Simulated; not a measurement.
# S8Tl4Au2P2, PBE: a self-consistent calculation at fixed positions

Program: an electronic-structure code (development build), plane waves with its own PAW datasets. The cell is strained, with displaced atoms. It was generated, and needn't be a real material.

## Input

Lengths are in Å, energies in eV and positions fractional. Keys for the starting density, mixing and convergence are left out.

```yaml
crystal:
  lattice:
    - [6.649787, -0.108672, 0.040531]
    - [-0.112205, 6.91605, 0.234461]
    - [-0.576288, 0.33283, 9.124695]
  atoms:
    - { symbol: S, position: [0.876995, 0.492287, 0.231793] }
    - { symbol: S, position: [0.120095, 0.993953, 0.767902] }
    - { symbol: S, position: [0.119131, 0.506793, 0.773864] }
    - { symbol: S, position: [0.88394, 0.014911, 0.22912] }
    - { symbol: Tl, position: [0.422397, 0.247929, 0.157421] }
    - { symbol: Tl, position: [0.582333, 0.756955, 0.844361] }
    - { symbol: S, position: [0.299426, 0.258756, 0.509134] }
    - { symbol: S, position: [0.696163, 0.751875, 0.490513] }
    - { symbol: Au, position: [0.00142, 0.507188, 0.00546] }
    - { symbol: Au, position: [0.999074, 0.008421, 0.997265] }
    - { symbol: P, position: [0.284769, 0.249839, 0.733846] }
    - { symbol: P, position: [0.709588, 0.744117, 0.275346] }
    - { symbol: Tl, position: [0.788314, 0.244484, 0.539658] }
    - { symbol: Tl, position: [0.211722, 0.744475, 0.463533] }
    - { symbol: S, position: [0.561246, 0.244645, 0.843172] }
    - { symbol: S, position: [0.441284, 0.758509, 0.158908] }
kpoints:
  mp_grid: { grid: [3, 3, 2], shift: [0.0, 0.5, 0.5] }
magnetization:
  spin_polarized: false
scf:
  occupations: { method: fermi_dirac, width: 0.0166 }
  lower_state_search: "off"
hamiltonian:
  pseudopotentials: { kind: paw }
  xc: pbe
basis:
  ecutwfc: 420
```

## Result

- Free energy: -80808.6141 eV per cell, -5050.5384 eV per atom (its zero depends on the PAW datasets)
- Energy extrapolated to zero smearing: -80808.6141 eV per cell
- Valence electrons: 148
- k-points at the start of the run: 9
- Spin: not polarised

Electrons near each atom are the smooth valence density's integral over a sphere (radii in Å: S 1.32, Tl 1.40, Au 1.40, P 1.39). The spheres may overlap, only waves up to 11 Å⁻¹ are summed, and the values aren't ionic charges.

| Atom | Electrons |
|---|---|
| S 1 | 5.45 |
| S 2 | 5.52 |
| S 3 | 5.42 |
| S 4 | 5.41 |
| Tl 5 | 11.11 |
| Tl 6 | 11.11 |
| S 7 | 5.37 |
| S 8 | 5.46 |
| Au 9 | 17.93 |
| Au 10 | 17.93 |
| P 11 | 5.38 |
| P 12 | 5.39 |
| Tl 13 | 11.12 |
| Tl 14 | 11.12 |
| S 15 | 5.39 |
| S 16 | 5.40 |

Long-wave Fourier components of the smooth valence density, as the integral over the cell of the density times exp(-iG·r), in electrons:

| h k l | d, Å | Re | Im |
|---|---|---|---|
| 0 0 1 | 9.112 | 22.5 | -0.20 |
| 0 1 0 | 6.901 | 0.70 | -0.48 |
| 1 0 0 | 6.637 | 20.2 | 0.22 |
| 0 1 1 | 5.695 | 3.00 | 0.96 |
| 1 0 -1 | 5.512 | 13.7 | -0.04 |
| 0 1 -1 | 5.326 | -1.36 | -1.66 |
| 1 0 1 | 5.229 | 21.2 | 0.18 |
| 1 -1 0 | 4.853 | 0.32 | 1.43 |
| 1 1 0 | 4.717 | -1.46 | 0.59 |
| 0 0 2 | 4.556 | 23.0 | -0.24 |
| 1 -1 -1 | 4.451 | 18.5 | -1.17 |
| 1 1 1 | 4.203 | -7.02 | 0.00 |
| 1 1 -1 | 4.175 | -18.2 | -0.73 |
| 1 -1 1 | 4.133 | 4.91 | 0.20 |

This state isn't known to be the ground state.
